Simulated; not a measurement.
# ScS2, r2SCAN: a self-consistent calculation at fixed positions

Program: an electronic-structure code (development build), plane waves with its own PAW datasets. The system is an isolated atom, molecule or cluster in a periodic box.

## Input

Lengths are in Å, energies in eV and positions fractional. Keys for the starting density, mixing and convergence are left out.

```yaml
crystal:
  lattice:
    - [10.160534, 0.0, 0.0]
    - [0.0, 9.425859, 0.0]
    - [0.0, 0.0, 8.915983]
  atoms:
    - { symbol: Sc, position: [0.574463332, 0.450896486, 0.399568612] }
    - { symbol: S, position: [0.350625956, 0.377954632, 0.451379424] }
    - { symbol: S, position: [0.649374044, 0.622045368, 0.600431388] }
kpoints:
  mp_grid: { grid: [1, 1, 1], shift: [0.0, 0.0, 0.0] }
magnetization:
  spin_polarized: true
scf:
  occupations: { method: fermi_dirac }
hamiltonian:
  pseudopotentials: { kind: paw }
  xc: r2scan
basis:
  ecutwfc: 500
```

## Result

- Free energy: -3950.9130 eV per cell, -1316.9710 eV per atom (its zero depends on the PAW datasets)
- Energy extrapolated to zero smearing: -3950.8991 eV per cell
- Valence electrons: 23
- k-points at the start of the run: 1
- Spin: collinear
- Total spin moment of the cell: about 1.0 μB

Electrons near each atom are the smooth valence density's integral over a sphere (radii in Å: Sc 1.40, S 1.32). The spheres may overlap, only waves up to 11 Å⁻¹ are summed, and the values aren't ionic charges. The spin moments are the program's own, from other spheres that don't overlap.

| Atom | Electrons | Spin moment, μB |
|---|---|---|
| Sc 1 | 9.38 | -0.11 |
| S 2 | 5.09 | 0.27 |
| S 3 | 5.03 | 0.47 |

Long-wave Fourier components of the smooth valence density, as its integral over the cell times exp(-iG·r), in electrons:

| h k l | d, Å | Re | Im |
|---|---|---|---|
| 1 0 0 | 10.161 | -15.7 | 4.16 |
| 0 1 0 | 9.426 | -17.6 | -2.87 |
| 0 0 1 | 8.916 | -18.0 | -3.81 |
| 1 1 0 | 6.910 | 7.51 | -1.31 |
| 1 -1 0 | 6.910 | 17.3 | -6.34 |
| 1 0 1 | 6.702 | 10.7 | 1.16 |
| 1 0 -1 | 6.702 | 13.9 | -6.46 |
| 0 1 1 | 6.477 | 8.99 | 6.54 |
| 0 1 -1 | 6.477 | 18.5 | -1.15 |
| 1 1 1 | 5.462 | -2.20 | -4.59 |
| 1 1 -1 | 5.462 | -9.42 | 5.42 |
| 1 -1 1 | 5.462 | -16.2 | 2.47 |
| 1 -1 -1 | 5.462 | -11.0 | 7.09 |
| 2 0 0 | 5.080 | 2.38 | -6.51 |

This state isn't known to be the ground state.
